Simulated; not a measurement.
# Pb6Be8Au2, LDA: a self-consistent calculation at fixed positions

Program: an electronic-structure code (development build), plane waves with its own PAW datasets. The cell is a known structure type with other elements put in, then strained and with its atoms displaced. It was generated, and needn't be a real material.

## Input

Lengths are in Å, energies in eV and positions fractional. Keys for the starting density, mixing and convergence are left out.

```yaml
crystal:
  lattice:
    - [5.919353, -0.073573, 0.111916]
    - [-0.133157, 11.096902, 0.166024]
    - [0.095438, 0.078227, 5.361177]
  atoms:
    - { symbol: Pb, position: [0.245441, 0.011458, 0.163138] }
    - { symbol: Pb, position: [0.235994, 0.484209, 0.148968] }
    - { symbol: Pb, position: [0.742982, 0.980869, 0.835703] }
    - { symbol: Pb, position: [0.753951, 0.520974, 0.84396] }
    - { symbol: Be, position: [0.564147, 0.253795, 0.060739] }
    - { symbol: Be, position: [0.943061, 0.258486, 0.054929] }
    - { symbol: Be, position: [0.067579, 0.75182, 0.948546] }
    - { symbol: Be, position: [0.44689, 0.752738, 0.923671] }
    - { symbol: Pb, position: [0.256587, 0.249251, 0.569897] }
    - { symbol: Pb, position: [0.733413, 0.753312, 0.435793] }
    - { symbol: Be, position: [0.245265, 0.644717, 0.668011] }
    - { symbol: Be, position: [0.238825, 0.845934, 0.660904] }
    - { symbol: Be, position: [0.775713, 0.351816, 0.327529] }
    - { symbol: Be, position: [0.743601, 0.151219, 0.351597] }
    - { symbol: Au, position: [0.254009, 0.74667, 0.294238] }
    - { symbol: Au, position: [0.764089, 0.250133, 0.686266] }
kpoints:
  mp_grid: { grid: [3, 2, 4], shift: [0.0, 0.5, 0.0] }
magnetization:
  spin_polarized: false
scf:
  occupations: { method: fermi_dirac }
  lower_state_search: "off"
hamiltonian:
  pseudopotentials: { kind: paw }
  xc: lda
basis:
  ecutwfc: 420
```

## Result

- Free energy: -96040.4767 eV per cell, -6002.5298 eV per atom (its zero depends on the PAW datasets)
- Energy extrapolated to zero smearing: -96040.3633 eV per cell
- Valence electrons: 138
- k-points at the start of the run: 12
- Spin: not polarised

Electrons near each atom are the smooth valence density's integral over a sphere (radii in Å: Pb 1.40, Be 1.31, Au 1.40). The spheres may overlap, only waves up to 11 Å⁻¹ are summed, and the values aren't ionic charges.

| Atom | Electrons |
|---|---|
| Pb 1 | 11.93 |
| Pb 2 | 11.96 |
| Pb 3 | 11.94 |
| Pb 4 | 11.95 |
| Be 5 | 1.76 |
| Be 6 | 1.85 |
| Be 7 | 1.96 |
| Be 8 | 1.86 |
| Pb 9 | 11.94 |
| Pb 10 | 11.95 |
| Be 11 | 1.79 |
| Be 12 | 1.85 |
| Be 13 | 1.93 |
| Be 14 | 1.93 |
| Au 15 | 18.13 |
| Au 16 | 18.15 |

Long-wave Fourier components of the smooth valence density, as its integral over the cell times exp(-iG·r), in electrons:

| h k l | d, Å | Re | Im |
|---|---|---|---|
| 0 1 0 | 11.091 | -0.21 | 1.06 |
| 1 0 0 | 5.915 | 0.81 | -0.09 |
| 0 2 0 | 5.545 | -18.3 | 0.35 |
| 0 0 1 | 5.357 | -4.54 | 0.17 |
| 1 -1 0 | 5.275 | -13.2 | 3.20 |
| 1 1 0 | 5.165 | 9.96 | -2.28 |
| 0 1 1 | 4.882 | 27.6 | 2.16 |
| 0 1 -1 | 4.767 | -30.4 | 1.98 |
| 1 -2 0 | 4.097 | 1.81 | -0.44 |
| 1 0 1 | 4.046 | -46.0 | -1.66 |
| 1 2 0 | 3.995 | 0.85 | 0.02 |
| 0 2 1 | 3.912 | 44.0 | 0.53 |
| 1 0 -1 | 3.899 | 47.8 | -2.65 |
| 1 1 1 | 3.808 | 4.33 | -0.56 |

This state isn't known to be the ground state.
